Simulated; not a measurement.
# Pd2SmIn, PBE: a self-consistent calculation at fixed positions

Program: an electronic-structure code (development build), plane waves with its own PAW datasets. The cell is a known structure type with other elements put in, at an estimated volume. It was generated, and needn't be a real material.

## Input

Lengths are in Å, energies in eV and positions fractional. Keys for the starting density, mixing and convergence are left out.

```yaml
crystal:
  lattice:
    - [0.0, 3.331621, 3.331621]
    - [3.331621, 0.0, 3.331621]
    - [3.331621, 3.331621, 0.0]
  atoms:
    - { symbol: Pd, position: [0.0, 0.0, 0.0] }
    - { symbol: Sm, position: [0.25, 0.25, 0.25] }
    - { symbol: Pd, position: [0.5, 0.5, 0.5] }
    - { symbol: In, position: [0.75, 0.75, 0.75] }
kpoints:
  mp_grid: { grid: [5, 5, 5], shift: [0.0, 0.0, 0.0] }
magnetization:
  spin_polarized: false
scf:
  occupations: { method: fermi_dirac, width: 0.0369 }
  lower_state_search: "off"
hamiltonian:
  pseudopotentials: { kind: paw }
  xc: pbe
basis:
  ecutwfc: 420
```

## Result

- Free energy: -27785.9054 eV per cell, -6946.4764 eV per atom (its zero depends on the PAW datasets)
- Energy extrapolated to zero smearing: -27785.8459 eV per cell
- Valence electrons: 65
- k-points at the start of the run: 10
- Spin: not polarised

Electrons near each atom are the smooth valence density's integral over a sphere (radii in Å: Pd 1.40, Sm 1.40, In 1.40). The spheres may overlap, only waves up to 11 Å⁻¹ are summed, and the values aren't ionic charges.

| Atom | Electrons |
|---|---|
| Pd 1 | 17.37 |
| Sm 2 | 13.89 |
| Pd 3 | 17.37 |
| In 4 | 11.61 |

Long-wave Fourier components of the smooth valence density, as the integral over the cell of the density times exp(-iG·r), in electrons:

| h k l | d, Å | Re | Im |
|---|---|---|---|
| 0 0 1 | 3.847 | 0.00 | -1.56 |
| 0 1 0 | 3.847 | 0.00 | -1.56 |
| 1 0 0 | 3.847 | 0.00 | -1.56 |
| 1 1 1 | 3.847 | 0.00 | 1.56 |
| 0 1 1 | 3.332 | 7.42 | 0.00 |
| 1 0 1 | 3.332 | 7.42 | 0.00 |
| 1 1 0 | 3.332 | 7.42 | 0.00 |
| 1 2 1 | 2.356 | 30.8 | 0.00 |
| 2 1 1 | 2.356 | 30.8 | 0.00 |
| 0 1 -1 | 2.356 | 30.8 | 0.00 |
| 1 0 -1 | 2.356 | 30.8 | 0.00 |
| 1 1 2 | 2.356 | 30.8 | 0.00 |
| 1 -1 0 | 2.356 | 30.8 | 0.00 |
| 0 1 2 | 2.009 | 0.00 | 0.34 |

This state isn't known to be the ground state. Spin polarisation was switched off, and a magnetic state may lie much lower.
